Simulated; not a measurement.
# Yb2Zn2Sn2, PBE: a self-consistent calculation at fixed positions

Program: an electronic-structure code (development build), plane waves with its own PAW datasets. The cell matches entry 1527807 of the Crystallography Open Database, at 1.044 times its volume per atom.

## Input

Lengths are in Å, energies in eV and positions fractional. Keys for the starting density, mixing and convergence are left out.

```yaml
crystal:
  lattice:
    - [2.35776, 4.083759, 0.0]
    - [-2.35776, 4.083759, 0.0]
    - [0.0, 0.0, 7.582971]
  atoms:
    - { symbol: Yb, position: [0.0, 0.0, 0.25] }
    - { symbol: Yb, position: [0.0, 0.0, 0.75] }
    - { symbol: Zn, position: [0.3333, 0.3334, 0.0619] }
    - { symbol: Zn, position: [0.6666, 0.6667, 0.5619] }
    - { symbol: Sn, position: [0.3333, 0.3334, 0.4778] }
    - { symbol: Sn, position: [0.6666, 0.6667, 0.9778] }
kpoints:
  mp_grid: { grid: [5, 5, 3], shift: [0.0, 0.0, 0.5] }
magnetization:
  spin_polarized: false
scf:
  occupations: { method: fermi_dirac }
  lower_state_search: "off"
hamiltonian:
  pseudopotentials: { kind: paw }
  xc: pbe
basis:
  ecutwfc: 420
```

## Result

- Free energy: -46279.6619 eV per cell, -7713.2770 eV per atom (its zero depends on the PAW datasets)
- Energy extrapolated to zero smearing: -46279.5830 eV per cell
- Valence electrons: 100
- k-points at the start of the run: 24
- Spin: not polarised

Electrons near each atom are the smooth valence density's integral over a sphere (radii in Å: Yb 1.40, Zn 1.40, Sn 1.40). The spheres may overlap, only waves up to 11 Å⁻¹ are summed, and the values aren't ionic charges.

| Atom | Electrons |
|---|---|
| Yb 1 | 22.05 |
| Yb 2 | 22.05 |
| Zn 3 | 11.22 |
| Zn 4 | 11.22 |
| Sn 5 | 12.32 |
| Sn 6 | 12.32 |

Long-wave Fourier components of the smooth valence density, as its integral over the cell times exp(-iG·r), in electrons:

| h k l | d, Å | Re | Im |
|---|---|---|---|
| 0 1 0 | 4.084 | 18.2 | 0.01 |
| 1 0 0 | 4.084 | 18.2 | -0.01 |
| 1 1 0 | 4.084 | 18.2 | 0.00 |
| 0 0 2 | 3.792 | -4.80 | -7.93 |
| 0 1 1 | 3.595 | -8.36 | 1.36 |
| 0 1 -1 | 3.595 | 8.37 | 1.35 |
| 1 0 1 | 3.595 | -8.37 | 1.35 |
| 1 0 -1 | 3.595 | 8.36 | 1.36 |
| 1 1 1 | 3.595 | 8.37 | -1.35 |
| 1 1 -1 | 3.595 | -8.37 | -1.35 |
| 0 1 2 | 2.779 | -44.3 | 3.55 |
| 0 1 -2 | 2.779 | -44.3 | -3.54 |
| 1 0 2 | 2.779 | -44.3 | 3.54 |
| 1 0 -2 | 2.779 | -44.3 | -3.55 |

This state isn't known to be the ground state.
